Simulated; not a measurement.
# VPt3, LDA with spin-orbit coupling: a self-consistent calculation at fixed positions

Program: an electronic-structure code (development build), plane waves with its own PAW datasets. The cell is strained, with displaced atoms. It was generated, and needn't be a real material.

## Input

Lengths are in Å, energies in eV and positions fractional. Keys for the starting density, mixing and convergence are left out.

```yaml
crystal:
  lattice:
    - [3.838964, -0.036071, -0.056563]
    - [-0.036071, 3.882163, -0.03754]
    - [-0.056563, -0.03754, 3.855667]
  atoms:
    - { symbol: V, position: [0.041671, 0.990107, 0.002204], spin: 2, spin_axis: [-0.01467, -0.00973, 0.99985] }
    - { symbol: Pt, position: [0.008876, 0.544789, 0.546613] }
    - { symbol: Pt, position: [0.497454, 0.00464, 0.49316] }
    - { symbol: Pt, position: [0.432355, 0.476108, 0.984612] }
kpoints:
  mp_grid: { grid: [5, 5, 5], shift: [0.0, 0.5, 0.5] }
magnetization:
  noncollinear: true
  spin_orbit: true
scf:
  occupations: { method: gaussian, width: 0.2088 }
hamiltonian:
  pseudopotentials: { kind: paw_fr }
  xc: lda
basis:
  ecutwfc: 420
```

## Result

- Free energy: -39695.7984 eV per cell, -9923.9496 eV per atom (its zero depends on the PAW datasets)
- Energy extrapolated to zero smearing: -39695.7559 eV per cell
- Valence electrons: 67
- k-points at the start of the run: 125
- Spin: spinor wavefunctions
- Total spin moment of the cell: about (0.8, 0.2, 0.5) μB

Electrons near each atom are the smooth valence density's integral over a sphere (radii in Å: V 1.40, Pt 1.40). The spheres may overlap, only waves up to 11 Å⁻¹ are summed, and the values aren't ionic charges. The spin moments are the program's own, under a smooth weight round each atom that overlaps its neighbours', so an atom can show some of a neighbour's spin and they needn't add up to the total.

| Atom | Electrons | Spin moment (x, y, z), μB |
|---|---|---|
| V 1 | 12.62 | 0.69, 0.18, 0.42 |
| Pt 2 | 17.42 | 0.01, 0.00, 0.01 |
| Pt 3 | 17.26 | 0.02, 0.01, 0.01 |
| Pt 4 | 17.44 | 0.02, 0.00, 0.01 |

Long-wave Fourier components of the smooth valence density, as its integral over the cell times exp(-iG·r), in electrons:

| h k l | d, Å | Re | Im |
|---|---|---|---|
| 0 1 0 | 3.881 | -2.73 | 1.92 |
| 0 0 1 | 3.854 | -2.85 | 4.35 |
| 1 0 0 | 3.837 | -2.53 | -8.87 |
| 0 1 -1 | 2.762 | -2.15 | 0.89 |
| 1 0 -1 | 2.760 | -1.56 | -7.82 |
| 1 -1 0 | 2.755 | -2.68 | -2.51 |
| 0 1 1 | 2.708 | -3.38 | -7.48 |
| 1 1 0 | 2.703 | -3.27 | 7.14 |
| 1 0 1 | 2.680 | -0.47 | -3.04 |
| 1 1 -1 | 2.250 | 28.4 | 1.56 |
| 1 -1 -1 | 2.249 | 27.9 | 3.19 |
| 1 -1 1 | 2.234 | 28.2 | 0.79 |
| 1 1 1 | 2.178 | 24.9 | -0.86 |
| 0 2 0 | 1.940 | 22.2 | -1.09 |

This state isn't known to be the ground state.
